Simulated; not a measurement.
# CaLi2Si2, a composed functional: a self-consistent calculation at fixed positions

Program: an electronic-structure code (development build), plane waves with its own PAW datasets. The cell is a known structure type with other elements put in, at an estimated volume. It was generated, and needn't be a real material.

## Input

Lengths are in Å, energies in eV and positions fractional. Keys for the starting density, mixing and convergence are left out.

```yaml
crystal:
  lattice:
    - [2.022807, 3.503599, 0.0]
    - [-2.022807, 3.503599, 0.0]
    - [0.0, 0.0, 6.999009]
  atoms:
    - { symbol: Ca, position: [0.0, 0.0, 0.0] }
    - { symbol: Li, position: [0.3333, 0.3334, 0.63] }
    - { symbol: Li, position: [0.6667, 0.6666, 0.37] }
    - { symbol: Si, position: [0.3333, 0.3334, 0.27] }
    - { symbol: Si, position: [0.6667, 0.6666, 0.73] }
kpoints:
  mp_grid: { grid: [5, 5, 3], shift: [0.0, 0.0, 0.0] }
magnetization:
  spin_polarized: false
scf:
  occupations: { method: tetrahedron }
  lower_state_search: "off"
hamiltonian:
  pseudopotentials: { kind: paw }
  xc:
    exchange: { pbe: { weight: 1.0, kappa: 0.529, mu: 0.1073 } }
    correlation: { pbe: { weight: 1.0, beta: 0.0366 } }
basis:
  ecutwfc: 420
```

## Result

- Free energy: -3431.9729 eV per cell, -686.3946 eV per atom (its zero depends on the PAW datasets)
- Valence electrons: 24
- k-points at the start of the run: 24
- Spin: not polarised

Electrons near each atom are the smooth valence density's integral over a sphere (radii in Å: Ca 1.40, Li 1.40, Si 1.40). The spheres may overlap, only waves up to 11 Å⁻¹ are summed, and the values aren't ionic charges.

| Atom | Electrons |
|---|---|
| Ca 1 | 8.51 |
| Li 2 | 3.05 |
| Li 3 | 3.05 |
| Si 4 | 3.05 |
| Si 5 | 3.05 |

Long-wave Fourier components of the smooth valence density, as its integral over the cell times exp(-iG·r), in electrons:

| h k l | d, Å | Re | Im |
|---|---|---|---|
| 0 0 1 | 6.999 | 4.22 | 0.00 |
| 0 1 0 | 3.504 | 2.75 | 0.00 |
| 1 0 0 | 3.504 | 2.75 | 0.00 |
| 1 1 0 | 3.504 | 2.75 | 0.00 |
| 0 0 2 | 3.499 | 3.09 | 0.00 |
| 0 1 1 | 3.133 | 7.64 | 0.00 |
| 0 1 -1 | 3.133 | 6.78 | 0.00 |
| 1 0 1 | 3.133 | 7.63 | 0.00 |
| 1 0 -1 | 3.133 | 6.78 | 0.00 |
| 1 1 1 | 3.133 | 6.78 | 0.00 |
| 1 1 -1 | 3.133 | 7.63 | 0.00 |
| 0 1 2 | 2.476 | 2.56 | 0.00 |
| 0 1 -2 | 2.476 | 7.94 | 0.00 |
| 1 0 2 | 2.476 | 2.56 | 0.00 |

This state isn't known to be the ground state.
